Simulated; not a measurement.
# Tm4, r2SCAN: a self-consistent calculation at fixed positions

Program: an electronic-structure code (development build), plane waves with its own PAW datasets. The cell is disordered. It was generated, and needn't be a real material.

## Input

Lengths are in Å, energies in eV and positions fractional. Keys for the starting density, mixing and convergence are left out.

```yaml
crystal:
  lattice:
    - [5.019177, -0.940093, 0.026474]
    - [0.140962, 5.506058, -0.423928]
    - [-0.091633, 0.257042, 4.964482]
  atoms:
    - { symbol: Tm, position: [0.282802, 0.685544, 0.75459] }
    - { symbol: Tm, position: [0.276932, 0.206254, 0.339423] }
    - { symbol: Tm, position: [0.747965, 0.165259, 0.890948] }
    - { symbol: Tm, position: [0.854765, 0.688941, 0.244904] }
kpoints:
  mp_grid: { grid: [4, 4, 4], shift: [0.5, 0.5, 0.5] }
magnetization:
  spin_polarized: false
scf:
  occupations: { method: fermi_dirac }
  lower_state_search: standard
hamiltonian:
  pseudopotentials: { kind: paw }
  xc: r2scan
basis:
  ecutwfc: 500
```

## Result

- Free energy: -51686.9381 eV per cell, -12921.7345 eV per atom (its zero depends on the PAW datasets)
- Energy extrapolated to zero smearing: -51686.3377 eV per cell
- Valence electrons: 92
- k-points at the start of the run: 32
- Spin: not polarised

Electrons near each atom are the smooth valence density's integral over a sphere (radii in Å: Tm 1.40). The spheres may overlap, only waves up to 11 Å⁻¹ are summed, and the values aren't ionic charges.

| Atom | Electrons |
|---|---|
| Tm 1 | 20.86 |
| Tm 2 | 20.84 |
| Tm 3 | 20.86 |
| Tm 4 | 20.88 |

Long-wave Fourier components of the smooth valence density, as its integral over the cell times exp(-iG·r), in electrons:

| h k l | d, Å | Re | Im |
|---|---|---|---|
| 0 1 0 | 5.452 | 0.22 | 0.45 |
| 1 0 0 | 5.040 | 4.45 | -3.40 |
| 0 0 1 | 4.969 | 5.92 | -4.18 |
| 1 -1 0 | 4.035 | -5.07 | -4.03 |
| 0 1 -1 | 3.727 | 8.52 | -2.97 |
| 0 1 1 | 3.619 | -0.61 | -0.46 |
| 1 0 -1 | 3.587 | -3.58 | 34.0 |
| 1 0 1 | 3.492 | 6.70 | 10.4 |
| 1 1 0 | 3.438 | -2.04 | 14.8 |
| 1 -1 1 | 3.133 | -52.6 | -32.7 |
| 1 -1 -1 | 3.132 | 15.3 | 52.1 |
| 1 1 -1 | 2.877 | 23.6 | -43.9 |
| 1 1 1 | 2.779 | 12.7 | 57.2 |
| 0 2 0 | 2.726 | -40.9 | -42.0 |

This state isn't known to be the ground state.
